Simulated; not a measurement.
# C4Rb3CsPd2, a composed functional: a self-consistent calculation at fixed positions

Program: an electronic-structure code (development build), plane waves with its own PAW datasets. The cell is a crystal's, with a point defect. It was generated, and needn't be a real material.

## Input

Lengths are in Å, energies in eV and positions fractional. Keys for the starting density, mixing and convergence are left out.

```yaml
crystal:
  lattice:
    - [2.695135, 4.691037, 0.014235]
    - [-2.70067, 4.694233, 0.024519]
    - [-0.020302, 0.044171, 10.723162]
  atoms:
    - { symbol: C, position: [0.003001, 0.996128, 0.194448] }
    - { symbol: C, position: [0.994712, 0.009676, 0.691945] }
    - { symbol: C, position: [0.003935, 0.001548, 0.309127] }
    - { symbol: C, position: [0.002204, 0.993851, 0.812402] }
    - { symbol: Rb, position: [0.333212, 0.331385, 0.14004] }
    - { symbol: Cs, position: [0.331952, 0.336549, 0.634841] }
    - { symbol: Rb, position: [0.668571, 0.665151, 0.36162] }
    - { symbol: Rb, position: [0.668097, 0.665187, 0.862473] }
    - { symbol: Pd, position: [0.999983, 0.007091, 0.998069] }
    - { symbol: Pd, position: [0.998931, 0.000356, 0.500155] }
kpoints:
  mp_grid: { grid: [4, 4, 2], shift: [0.5, 0.0, 0.0] }
magnetization:
  spin_polarized: false
scf:
  occupations: { method: gaussian, width: 0.1144 }
  lower_state_search: "off"
hamiltonian:
  pseudopotentials: { kind: paw }
  xc: { exchange: { rpbe: 0.64, b88: 0.36 }, correlation: pbe }
basis:
  ecutwfc: 420
```

## Result

- Free energy: -30490.1143 eV per cell, -3049.0114 eV per atom (its zero depends on the PAW datasets)
- Energy extrapolated to zero smearing: -30490.1143 eV per cell
- Valence electrons: 88
- k-points at the start of the run: 16
- Spin: not polarised

Electrons near each atom are the smooth valence density's integral over a sphere (radii in Å: C 1.06, Rb 1.40, Cs 1.40, Pd 1.40). The spheres may overlap, only waves up to 11 Å⁻¹ are summed, and the values aren't ionic charges.

| Atom | Electrons |
|---|---|
| C 1 | 4.31 |
| C 2 | 4.18 |
| C 3 | 4.33 |
| C 4 | 4.21 |
| Rb 5 | 7.48 |
| Cs 6 | 6.72 |
| Rb 7 | 7.48 |
| Rb 8 | 7.48 |
| Pd 9 | 17.49 |
| Pd 10 | 17.49 |

Long-wave Fourier components of the smooth valence density, as its integral over the cell times exp(-iG·r), in electrons:

| h k l | d, Å | Re | Im |
|---|---|---|---|
| 0 0 1 | 10.723 | -0.03 | -0.15 |
| 0 0 2 | 5.361 | 16.9 | 1.20 |
| 1 1 0 | 4.692 | 31.2 | -1.34 |
| 0 1 0 | 4.680 | 31.1 | -0.14 |
| 1 0 0 | 4.675 | 31.4 | 0.69 |
| 1 1 1 | 4.312 | 0.22 | 0.26 |
| 0 1 1 | 4.301 | -0.68 | -0.45 |
| 1 0 1 | 4.287 | -1.02 | 0.06 |
| 1 1 -1 | 4.286 | -0.79 | -0.93 |
| 1 0 -1 | 4.285 | 0.55 | -0.97 |
| 0 1 -1 | 4.278 | 0.45 | -1.22 |
| 0 0 3 | 3.574 | -1.09 | 0.73 |
| 1 1 2 | 3.546 | 36.0 | -0.30 |
| 0 1 2 | 3.539 | 3.13 | -0.82 |

This state isn't known to be the ground state.
